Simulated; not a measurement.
# LaSi2Ru2, r2SCAN: a self-consistent calculation at fixed positions

Program: an electronic-structure code (development build), plane waves with its own PAW datasets. The cell is a slab in vacuum. It was generated, and needn't be a real material.

## Input

Lengths are in Å, energies in eV and positions fractional. Keys for the starting density, mixing and convergence are left out.

```yaml
crystal:
  lattice:
    - [4.361977, 0.0, 0.0]
    - [-0.00244, -4.366471, 0.0]
    - [0.0, 0.0, 20.95371742]
  atoms:
    - { symbol: La, position: [0.308407, 0.328889, 0.5318763] }
    - { symbol: Si, position: [0.809766, 0.792869, 0.59434406] }
    - { symbol: Si, position: [0.793206, 0.768264, 0.48511873] }
    - { symbol: Ru, position: [0.3181, 0.727637, 0.43425898] }
    - { symbol: Ru, position: [0.758039, 0.278959, 0.40565594] }
kpoints:
  mp_grid: { grid: [4, 4, 1], shift: [0.0, 0.5, 0.0] }
magnetization:
  spin_polarized: false
scf:
  occupations: { method: fermi_dirac }
  lower_state_search: "off"
hamiltonian:
  pseudopotentials: { kind: paw }
  xc: r2scan
efield:
  axis: 3
  dipole_correction: true
  amplitude: -0.292
basis:
  ecutwfc: 500
```

## Result

- Free energy: -19320.2775 eV per cell, -3864.0555 eV per atom (its zero depends on the PAW datasets)
- Energy extrapolated to zero smearing: -19320.1364 eV per cell
- Valence electrons: 51
- k-points at the start of the run: 8
- Spin: not polarised

Electrons near each atom are the smooth valence density's integral over a sphere (radii in Å: La 1.40, Si 1.40, Ru 1.40). The spheres may overlap, only waves up to 11 Å⁻¹ are summed, and the values aren't ionic charges.

| Atom | Electrons |
|---|---|
| La 1 | 8.25 |
| Si 2 | 3.09 |
| Si 3 | 3.67 |
| Ru 4 | 15.11 |
| Ru 5 | 14.69 |

Long-wave Fourier components of the smooth valence density, as its integral over the cell times exp(-iG·r), in electrons:

| h k l | d, Å | Re | Im |
|---|---|---|---|
| 0 0 1 | 20.954 | -45.2 | -11.2 |
| 0 0 2 | 10.477 | 30.2 | 18.8 |
| 0 0 3 | 6.985 | -11.5 | -20.7 |
| 0 0 4 | 5.238 | -4.64 | 16.6 |
| 0 1 0 | 4.367 | -6.30 | -1.17 |
| 1 0 0 | 4.362 | -5.51 | -0.79 |
| 0 1 1 | 4.275 | 4.01 | 2.09 |
| 0 1 -1 | 4.275 | 7.45 | -1.24 |
| 1 0 1 | 4.270 | 7.73 | 3.86 |
| 1 0 -1 | 4.270 | 2.71 | 0.46 |
| 0 0 5 | 4.191 | 14.4 | -8.47 |
| 0 1 2 | 4.030 | -2.64 | -1.21 |
| 0 1 -2 | 4.030 | -5.79 | 4.03 |
| 1 0 2 | 4.027 | -8.09 | -8.32 |

This state isn't known to be the ground state.
